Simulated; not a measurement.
# Ba2ReO6In, BLYP +U: a self-consistent calculation at fixed positions

Program: an electronic-structure code (development build), plane waves with its own PAW datasets. The cell is a known structure type with other elements put in, at an estimated volume. It was generated, and needn't be a real material.

## Input

Lengths are in Å, energies in eV and positions fractional. Keys for the starting density, mixing and convergence are left out.

```yaml
crystal:
  lattice:
    - [0.0, 4.185481, 4.185481]
    - [4.185481, 0.0, 4.185481]
    - [4.185481, 4.185481, 0.0]
  atoms:
    - { symbol: Ba, position: [0.25, 0.25, 0.25] }
    - { symbol: Ba, position: [0.75, 0.75, 0.75] }
    - { symbol: Re, position: [0.0, 0.0, 0.0] }
    - { symbol: O, position: [0.7575, 0.2425, 0.2425] }
    - { symbol: O, position: [0.2425, 0.7575, 0.2425] }
    - { symbol: O, position: [0.2425, 0.7575, 0.7575] }
    - { symbol: O, position: [0.7575, 0.2425, 0.7575] }
    - { symbol: O, position: [0.2425, 0.2425, 0.7575] }
    - { symbol: O, position: [0.7575, 0.7575, 0.2425] }
    - { symbol: In, position: [0.5, 0.5, 0.5] }
kpoints:
  mp_grid: { grid: [4, 4, 4], shift: [0.0, 0.0, 0.0] }
magnetization:
  spin_polarized: true
scf:
  occupations: { method: fermi_dirac, width: 0.0523 }
hamiltonian:
  pseudopotentials: { kind: paw }
  xc: blyp
  hubbard:
    projectors: all-electron-ortho-atomic
    sites:
      - { species: Re, l: d, u_eff: 3.31 }
      - { species: O, l: p, u_eff: 0.0 }
    v: [{ species: [Re, O], l: [d, p], v: 0.94, r_cut: 2.436 }]
basis:
  ecutwfc: 420
```

## Result

- Free energy: -31864.0510 eV per cell, -3186.4051 eV per atom (its zero depends on the PAW datasets)
- Energy extrapolated to zero smearing: -31864.0510 eV per cell
- Valence electrons: 84
- k-points at the start of the run: 36 (the crystal's symmetry wasn't imposed)
- Spin: collinear
- Total spin moment of the cell: about 2.0 μB

Electrons near each atom are the smooth valence density's integral over a sphere (radii in Å: Ba 1.40, Re 1.40, O 0.95, In 1.40). The spheres may overlap, only waves up to 11 Å⁻¹ are summed, and the values aren't ionic charges. The spin moments are the program's own, from other spheres that don't overlap.

| Atom | Electrons | Spin moment, μB |
|---|---|---|
| Ba 1 | 7.37 | 0.01 |
| Ba 2 | 7.37 | 0.01 |
| Re 3 | 13.84 | 0.96 |
| O 4 | 5.70 | 0.06 |
| O 5 | 5.70 | 0.06 |
| O 6 | 5.70 | 0.06 |
| O 7 | 5.70 | 0.06 |
| O 8 | 5.70 | 0.06 |
| O 9 | 5.70 | 0.06 |
| In 10 | 11.65 | 0.00 |

Long-wave Fourier components of the smooth valence density, as its integral over the cell times exp(-iG·r), in electrons:

| h k l | d, Å | Re | Im |
|---|---|---|---|
| 0 0 1 | 4.833 | 2.84 | 0.00 |
| 0 1 0 | 4.833 | 2.86 | 0.00 |
| 1 0 0 | 4.833 | 2.84 | 0.00 |
| 1 1 1 | 4.833 | 2.84 | 0.00 |
| 0 1 1 | 4.186 | 19.5 | 0.00 |
| 1 0 1 | 4.186 | 19.5 | 0.00 |
| 1 1 0 | 4.186 | 19.5 | 0.00 |
| 0 1 -1 | 2.960 | 13.1 | 0.00 |
| 1 0 -1 | 2.960 | 13.0 | 0.00 |
| 1 1 2 | 2.960 | 13.0 | 0.00 |
| 1 2 1 | 2.960 | 13.1 | 0.00 |
| 1 -1 0 | 2.960 | 13.1 | 0.00 |
| 2 1 1 | 2.960 | 13.0 | 0.00 |
| 0 1 2 | 2.524 | -0.27 | 0.00 |

This state isn't known to be the ground state.
